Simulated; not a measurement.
# O6Ir2Y2, BLYP: a self-consistent calculation at fixed positions

Program: an electronic-structure code (development build), plane waves with its own PAW datasets. The cell is a known structure type with other elements put in, then strained and with its atoms displaced. It was generated, and needn't be a real material.

## Input

Lengths are in Å, energies in eV and positions fractional. Keys for the starting density, mixing and convergence are left out.

```yaml
crystal:
  lattice:
    - [3.202976, 0.002065, -0.044218]
    - [1.598252, -4.88346, -0.101211]
    - [0.102539, -0.117076, -7.209163]
  atoms:
    - { symbol: O, position: [0.658435, 0.741347, 0.972475] }
    - { symbol: O, position: [0.385178, 0.229548, 0.460494] }
    - { symbol: O, position: [0.348677, 0.259424, 0.081803] }
    - { symbol: O, position: [0.483046, 0.764524, 0.542417] }
    - { symbol: O, position: [0.048246, 0.121377, 0.741478] }
    - { symbol: O, position: [0.070959, 0.841692, 0.223663] }
    - { symbol: Ir, position: [0.940983, 0.001233, 0.006285] }
    - { symbol: Ir, position: [0.030914, 0.988454, 0.506345] }
    - { symbol: "Y", position: [0.240142, 0.523966, 0.764082] }
    - { symbol: "Y", position: [0.710895, 0.480794, 0.241667] }
kpoints:
  mp_grid: { grid: [6, 4, 3], shift: [0.5, 0.5, 0.5] }
magnetization:
  spin_polarized: false
scf:
  occupations: { method: gaussian, width: 0.0162 }
  lower_state_search: "off"
hamiltonian:
  pseudopotentials: { kind: paw }
  xc: blyp
basis:
  ecutwfc: 420
```

## Result

- Free energy: -35057.1625 eV per cell, -3505.7162 eV per atom (its zero depends on the PAW datasets)
- Energy extrapolated to zero smearing: -35057.1625 eV per cell
- Valence electrons: 92
- k-points at the start of the run: 36
- Spin: not polarised

Electrons near each atom are the smooth valence density's integral over a sphere (radii in Å: O 0.95, Ir 1.40, Y 1.40). The spheres may overlap, only waves up to 11 Å⁻¹ are summed, and the values aren't ionic charges.

| Atom | Electrons |
|---|---|
| O 1 | 5.84 |
| O 2 | 5.80 |
| O 3 | 5.77 |
| O 4 | 6.22 |
| O 5 | 5.84 |
| O 6 | 5.96 |
| Ir 7 | 17.05 |
| Ir 8 | 17.77 |
| Y 9 | 8.98 |
| Y 10 | 9.07 |

Long-wave Fourier components of the smooth valence density, as its integral over the cell times exp(-iG·r), in electrons:

| h k l | d, Å | Re | Im |
|---|---|---|---|
| 0 0 1 | 7.204 | 1.48 | -1.70 |
| 0 1 0 | 4.883 | 18.9 | 1.86 |
| 0 1 1 | 4.104 | -2.46 | 1.68 |
| 0 1 -1 | 3.982 | -2.20 | -0.52 |
| 0 0 2 | 3.602 | 16.3 | -6.17 |
| 1 0 0 | 3.044 | 13.6 | -5.06 |
| 1 1 0 | 3.041 | 17.2 | -0.20 |
| 0 1 2 | 2.945 | 24.1 | -0.94 |
| 0 1 -2 | 2.855 | 23.6 | 4.39 |
| 1 1 1 | 2.839 | -2.92 | 5.40 |
| 1 0 1 | 2.821 | 9.05 | 10.7 |
| 1 0 -1 | 2.788 | -3.47 | 6.09 |
| 1 1 -1 | 2.765 | -3.55 | 7.23 |
| 0 2 0 | 2.441 | 6.70 | 0.20 |

This state isn't known to be the ground state.
